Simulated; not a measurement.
# Y4Pd2, r2SCANh: a self-consistent calculation at fixed positions

Program: an electronic-structure code (development build), plane waves with its own PAW datasets. The cell is a known structure type with other elements put in, at an estimated volume. It was generated, and needn't be a real material.

## Input

Lengths are in Å, energies in eV and positions fractional. Keys for the starting density, mixing and convergence are left out.

```yaml
crystal:
  lattice:
    - [0.0, 0.0, 5.8125]
    - [3.57681, -3.57681, 2.90625]
    - [3.57681, 3.57681, -2.90625]
  atoms:
    - { symbol: "Y", position: [0.6635, 0.5, 0.827] }
    - { symbol: "Y", position: [0.1635, 0.173, 0.5] }
    - { symbol: "Y", position: [0.3365, 0.5, 0.173] }
    - { symbol: "Y", position: [0.8365, 0.827, 0.5] }
    - { symbol: Pd, position: [0.25, 0.0, 0.0] }
    - { symbol: Pd, position: [0.75, 0.0, 0.0] }
kpoints:
  mp_grid: { grid: [3, 2, 2], shift: [0, 0, 0] }
magnetization:
  spin_polarized: false
scf:
  occupations: { method: fermi_dirac }
hamiltonian:
  pseudopotentials: { kind: paw }
  xc: r2scanh
basis:
  ecutwfc: 500
```

## Result

The hybrid ran on the mesh above. Its free energy and density were then corrected to a 4×4×4 mesh, by adding the change that an r2SCAN run showed between the two meshes.

- Free energy: -29411.9787 eV per cell, -4901.9965 eV per atom (its zero depends on the PAW datasets)
- Valence electrons: 80
- k-points at the start of the run: 6
- Spin: not polarised

Electrons near each atom are the smooth valence density's integral over a sphere (radii in Å: Y 1.40, Pd 1.40). The spheres may overlap, only waves up to 11 Å⁻¹ are summed, and the values aren't ionic charges.

| Atom | Electrons |
|---|---|
| Y 1 | 8.83 |
| Y 2 | 8.83 |
| Y 3 | 8.83 |
| Y 4 | 8.83 |
| Pd 5 | 17.38 |
| Pd 6 | 17.38 |

Long-wave Fourier components of the smooth valence density, as its integral over the cell times exp(-iG·r), in electrons:

| h k l | d, Å | Re | Im |
|---|---|---|---|
| 0 0 1 | 5.058 | 22.0 | 0.00 |
| 0 1 0 | 5.058 | 22.0 | 0.00 |
| 0 1 1 | 3.577 | 14.9 | 0.00 |
| 0 1 -1 | 3.577 | 14.9 | 0.00 |
| 2 1 -1 | 2.906 | -2.72 | 0.00 |
| 1 0 1 | 2.803 | -14.4 | 0.00 |
| 1 0 -2 | 2.803 | 14.4 | 0.00 |
| 1 1 1 | 2.803 | 14.4 | 0.00 |
| 1 1 -2 | 2.803 | -14.4 | 0.00 |
| 1 2 0 | 2.803 | -14.4 | 0.00 |
| 1 2 -1 | 2.803 | 14.4 | 0.00 |
| 1 -1 0 | 2.803 | 14.4 | 0.00 |
| 1 -1 -1 | 2.803 | -14.4 | 0.00 |
| 0 0 2 | 2.529 | 23.4 | 0.00 |

This state isn't known to be the ground state.
